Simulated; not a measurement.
# Si2CeAg2, r2SCAN: a self-consistent calculation at fixed positions

Program: an electronic-structure code (development build), plane waves with its own PAW datasets. The cell matches entry 1509775 of the Crystallography Open Database, at 1.034 times its volume per atom.

## Input

Lengths are in Å, energies in eV and positions fractional. Keys for the starting density, mixing and convergence are left out.

```yaml
crystal:
  lattice:
    - [-2.1474334, 2.1474334, 5.37996029]
    - [2.1474334, -2.1474334, 5.37996029]
    - [2.1474334, 2.1474334, -5.37996029]
  atoms:
    - { symbol: Si, position: [0.378, 0.378, 0.0] }
    - { symbol: Si, position: [0.622, 0.622, 0.0] }
    - { symbol: Ce, position: [0.0, 0.0, 0.0] }
    - { symbol: Ag, position: [0.75, 0.25, 0.5] }
    - { symbol: Ag, position: [0.25, 0.75, 0.5] }
kpoints:
  mp_grid: { grid: [5, 5, 6], shift: [0.0, 0.0, 0.5] }
magnetization:
  spin_polarized: false
scf:
  occupations: { method: fermi_dirac }
  lower_state_search: standard
hamiltonian:
  pseudopotentials: { kind: paw }
  xc: r2scan
basis:
  ecutwfc: 500
```

## Result

- Free energy: -23077.4388 eV per cell, -4615.4878 eV per atom (its zero depends on the PAW datasets)
- Energy extrapolated to zero smearing: -23077.3268 eV per cell
- Valence electrons: 58
- k-points at the start of the run: 45
- Spin: not polarised

Electrons near each atom are the smooth valence density's integral over a sphere (radii in Å: Si 1.40, Ce 1.40, Ag 1.40). The spheres may overlap, only waves up to 11 Å⁻¹ are summed, and the values aren't ionic charges.

| Atom | Electrons |
|---|---|
| Si 1 | 3.39 |
| Si 2 | 3.39 |
| Ce 3 | 9.22 |
| Ag 4 | 18.31 |
| Ag 5 | 18.31 |

Long-wave Fourier components of the smooth valence density, as its integral over the cell times exp(-iG·r), in electrons:

| h k l | d, Å | Re | Im |
|---|---|---|---|
| 1 1 -1 | 5.380 | -24.3 | 0.00 |
| 0 1 0 | 3.989 | 3.79 | 0.00 |
| 0 1 -1 | 3.989 | 3.79 | 0.00 |
| 1 0 0 | 3.989 | 3.79 | 0.00 |
| 1 0 -1 | 3.989 | 3.79 | 0.00 |
| 0 0 1 | 3.037 | -18.8 | 0.00 |
| 1 -1 0 | 3.037 | -18.8 | 0.00 |
| 1 2 -2 | 2.753 | 4.91 | 0.00 |
| 1 2 -1 | 2.753 | 4.91 | 0.00 |
| 2 1 -2 | 2.753 | 4.91 | 0.00 |
| 2 1 -1 | 2.753 | 4.91 | 0.00 |
| 2 2 -2 | 2.690 | 25.2 | 0.00 |
| 0 2 -1 | 2.645 | 26.4 | 0.00 |
| 1 1 0 | 2.645 | 26.4 | 0.00 |

This state isn't known to be the ground state.
